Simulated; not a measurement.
# Sc2Pd4Si4, PBE0: a self-consistent calculation at fixed positions

Program: an electronic-structure code (development build), plane waves with its own PAW datasets. The cell is a known structure type with other elements put in, then strained and with its atoms displaced. It was generated, and needn't be a real material.

## Input

Lengths are in Å, energies in eV and positions fractional. Keys for the starting density, mixing and convergence are left out.

```yaml
crystal:
  lattice:
    - [4.287062, -0.12276, 0.065899]
    - [-0.12276, 4.052049, 0.101016]
    - [0.15215, 0.233228, 9.697022]
  atoms:
    - { symbol: Sc, position: [0.00336, 0.502916, 0.257381] }
    - { symbol: Sc, position: [0.5163, 0.009496, 0.757571] }
    - { symbol: Pd, position: [0.001563, 0.996559, 0.011143] }
    - { symbol: Pd, position: [0.49749, 0.491385, 0.010802] }
    - { symbol: Pd, position: [0.00425, 0.500301, 0.615646] }
    - { symbol: Pd, position: [0.505719, 0.979232, 0.376406] }
    - { symbol: Si, position: [0.00977, 0.492173, 0.867828] }
    - { symbol: Si, position: [0.509892, 0.989572, 0.129228] }
    - { symbol: Si, position: [0.969883, 0.007459, 0.502462] }
    - { symbol: Si, position: [0.478545, 0.504191, 0.506036] }
kpoints:
  mp_grid: { grid: [3, 3, 1], shift: [0, 0, 0] }
magnetization:
  spin_polarized: false
scf:
  occupations: { method: fermi_dirac }
hamiltonian:
  pseudopotentials: { kind: paw }
  xc: pbe0
basis:
  ecutwfc: 420
```

## Result

The hybrid ran on the mesh above. Its free energy and density were then corrected to a 4×5×2 mesh, by adding the change that a PBE run showed between the two meshes.

- Free energy: -34724.5539 eV per cell, -3472.4554 eV per atom (its zero depends on the PAW datasets)
- Valence electrons: 110
- k-points at the start of the run: 5
- Spin: not polarised

Electrons near each atom are the smooth valence density's integral over a sphere (radii in Å: Sc 1.40, Pd 1.40, Si 1.40). The spheres may overlap, only waves up to 11 Å⁻¹ are summed, and the values aren't ionic charges.

| Atom | Electrons |
|---|---|
| Sc 1 | 9.25 |
| Sc 2 | 9.24 |
| Pd 3 | 17.62 |
| Pd 4 | 17.63 |
| Pd 5 | 17.87 |
| Pd 6 | 17.79 |
| Si 7 | 3.50 |
| Si 8 | 3.82 |
| Si 9 | 3.72 |
| Si 10 | 3.74 |

Long-wave Fourier components of the smooth valence density, as its integral over the cell times exp(-iG·r), in electrons:

| h k l | d, Å | Re | Im |
|---|---|---|---|
| 0 0 1 | 9.684 | 6.99 | -2.78 |
| 0 0 2 | 4.842 | 19.5 | -2.70 |
| 1 0 0 | 4.280 | 0.04 | 0.53 |
| 0 1 0 | 4.043 | -0.12 | 1.08 |
| 1 0 1 | 3.963 | -1.40 | 6.09 |
| 1 0 -1 | 3.867 | -1.01 | -6.96 |
| 0 1 1 | 3.800 | 3.22 | -8.15 |
| 0 1 -1 | 3.666 | -0.65 | 4.60 |
| 1 0 2 | 3.261 | 0.42 | -22.9 |
| 0 0 3 | 3.228 | 35.1 | -3.79 |
| 0 1 2 | 3.183 | -2.60 | 21.7 |
| 1 0 -2 | 3.155 | 1.83 | 21.0 |
| 1 -1 0 | 3.031 | -12.3 | 2.46 |
| 0 1 -2 | 3.029 | 0.32 | -21.3 |

This state isn't known to be the ground state.
